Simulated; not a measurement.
# YBa2Ti3O6, a composed functional: a self-consistent calculation at fixed positions

Program: an electronic-structure code (development build), plane waves with its own PAW datasets. The cell is a known structure type with other elements put in, at an estimated volume. It was generated, and needn't be a real material.

## Input

Lengths are in Å, energies in eV and positions fractional. Keys for the starting density, mixing and convergence are left out.

```yaml
crystal:
  lattice:
    - [3.94457657, 0.0, 0.0]
    - [0.0, 3.94457657, 0.0]
    - [0.0, 0.0, 12.09602035]
  atoms:
    - { symbol: "Y", position: [0.5, 0.5, 0.5] }
    - { symbol: Ba, position: [0.5, 0.5, 0.1951] }
    - { symbol: Ba, position: [0.5, 0.5, 0.8049] }
    - { symbol: Ti, position: [0.0, 0.0, 0.0] }
    - { symbol: Ti, position: [0.0, 0.0, 0.3609] }
    - { symbol: Ti, position: [0.0, 0.0, 0.6391] }
    - { symbol: O, position: [0.5, 0.0, 0.3793] }
    - { symbol: O, position: [0.0, 0.5, 0.3793] }
    - { symbol: O, position: [0.5, 0.0, 0.6207] }
    - { symbol: O, position: [0.0, 0.5, 0.6207] }
    - { symbol: O, position: [0.0, 0.0, 0.1521] }
    - { symbol: O, position: [0.0, 0.0, 0.8479] }
kpoints:
  mp_grid: { grid: [5, 5, 2], shift: [0.5, 0.5, 0.5] }
magnetization:
  spin_polarized: false
scf:
  occupations: { method: fermi_dirac }
  lower_state_search: "off"
hamiltonian:
  pseudopotentials: { kind: paw }
  xc: { exchange: slater, correlation: lda }
basis:
  ecutwfc: 420
```

## Result

- Free energy: -26003.7530 eV per cell, -2166.9794 eV per atom (its zero depends on the PAW datasets)
- Energy extrapolated to zero smearing: -26003.6028 eV per cell
- Valence electrons: 103
- k-points at the start of the run: 6
- Spin: not polarised

Electrons near each atom are the smooth valence density's integral over a sphere (radii in Å: Y 1.40, Ba 1.40, Ti 1.40, O 0.95). The spheres may overlap, only waves up to 11 Å⁻¹ are summed, and the values aren't ionic charges.

| Atom | Electrons |
|---|---|
| Y 1 | 8.93 |
| Ba 2 | 7.41 |
| Ba 3 | 7.41 |
| Ti 4 | 11.46 |
| Ti 5 | 11.57 |
| Ti 6 | 11.57 |
| O 7 | 5.71 |
| O 8 | 5.71 |
| O 9 | 5.71 |
| O 10 | 5.71 |
| O 11 | 5.64 |
| O 12 | 5.64 |

Long-wave Fourier components of the smooth valence density, as its integral over the cell times exp(-iG·r), in electrons:

| h k l | d, Å | Re | Im |
|---|---|---|---|
| 0 0 1 | 12.096 | -17.7 | 0.00 |
| 0 0 2 | 6.048 | 1.81 | 0.00 |
| 0 0 3 | 4.032 | 11.4 | 0.00 |
| 0 1 0 | 3.945 | 19.3 | 0.00 |
| 1 0 0 | 3.945 | 19.3 | 0.00 |
| 0 1 1 | 3.750 | 6.52 | 0.00 |
| 0 1 -1 | 3.750 | 6.52 | 0.00 |
| 1 0 1 | 3.750 | 6.52 | 0.00 |
| 1 0 -1 | 3.750 | 6.52 | 0.00 |
| 0 1 2 | 3.304 | 2.37 | 0.00 |
| 0 1 -2 | 3.304 | 2.37 | 0.00 |
| 1 0 2 | 3.304 | 2.37 | 0.00 |
| 1 0 -2 | 3.304 | 2.37 | 0.00 |
| 0 0 4 | 3.024 | -24.5 | 0.00 |

This state isn't known to be the ground state.
